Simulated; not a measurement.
# Sr4H7, PBE: a self-consistent calculation at fixed positions

Program: an electronic-structure code (development build), plane waves with its own PAW datasets. The cell is a crystal's, with a point defect. It was generated, and needn't be a real material.

## Input

Lengths are in Å, energies in eV and positions fractional. Keys for the starting density, mixing and convergence are left out.

```yaml
crystal:
  lattice:
    - [6.436535, 0.002132, -0.002373]
    - [0.00246, 7.428709, -0.002754]
    - [-0.001445, -0.001453, 3.920611]
  atoms:
    - { symbol: Sr, position: [0.048895, 0.113591, 0.235562] }
    - { symbol: Sr, position: [0.968089, 0.891154, 0.728244] }
    - { symbol: Sr, position: [0.529304, 0.396158, 0.232173] }
    - { symbol: Sr, position: [0.450457, 0.60738, 0.748461] }
    - { symbol: H, position: [0.032267, 0.43618, 0.268381] }
    - { symbol: H, position: [0.005304, 0.559009, 0.704918] }
    - { symbol: H, position: [0.509879, 0.039086, 0.243173] }
    - { symbol: H, position: [0.474866, 0.937006, 0.745488] }
    - { symbol: H, position: [0.261549, 0.708742, 0.220773] }
    - { symbol: H, position: [0.746544, 0.273447, 0.707408] }
    - { symbol: H, position: [0.745328, 0.751073, 0.292734] }
kpoints:
  mp_grid: { grid: [3, 3, 5], shift: [0.5, 0.5, 0.5] }
magnetization:
  spin_polarized: false
scf:
  occupations: { method: gaussian, width: 0.0148 }
  lower_state_search: "off"
hamiltonian:
  pseudopotentials: { kind: paw }
  xc: pbe
basis:
  ecutwfc: 420
```

## Result

- Free energy: -14278.6226 eV per cell, -1298.0566 eV per atom (its zero depends on the PAW datasets)
- Energy extrapolated to zero smearing: -14278.6223 eV per cell
- Valence electrons: 47
- k-points at the start of the run: 23
- Spin: not polarised

Electrons near each atom are the smooth valence density's integral over a sphere (radii in Å: Sr 1.40, H 0.66). The spheres may overlap, only waves up to 11 Å⁻¹ are summed, and the values aren't ionic charges.

| Atom | Electrons |
|---|---|
| Sr 1 | 8.24 |
| Sr 2 | 8.25 |
| Sr 3 | 8.26 |
| Sr 4 | 8.30 |
| H 5 | 0.53 |
| H 6 | 0.54 |
| H 7 | 0.52 |
| H 8 | 0.52 |
| H 9 | 0.60 |
| H 10 | 0.58 |
| H 11 | 0.58 |

Long-wave Fourier components of the smooth valence density, as the integral over the cell of the density times exp(-iG·r), in electrons:

| h k l | d, Å | Re | Im |
|---|---|---|---|
| 0 1 0 | 7.429 | -0.77 | 1.04 |
| 1 0 0 | 6.436 | -0.16 | -1.20 |
| 1 1 0 | 4.866 | 18.3 | 0.15 |
| 1 -1 0 | 4.863 | 16.8 | 0.61 |
| 0 0 1 | 3.921 | -0.31 | -0.81 |
| 0 2 0 | 3.714 | 4.85 | -0.12 |
| 0 1 -1 | 3.468 | 11.6 | -1.26 |
| 0 1 1 | 3.466 | -12.4 | -0.90 |
| 1 0 -1 | 3.349 | -0.28 | -1.09 |
| 1 0 1 | 3.347 | -1.88 | -0.41 |
| 2 0 0 | 3.218 | 18.4 | 0.01 |
| 1 2 0 | 3.218 | -5.98 | -1.31 |
| 1 -2 0 | 3.216 | 4.61 | -1.03 |
| 1 1 -1 | 3.054 | 3.97 | -2.22 |

This state isn't known to be the ground state.
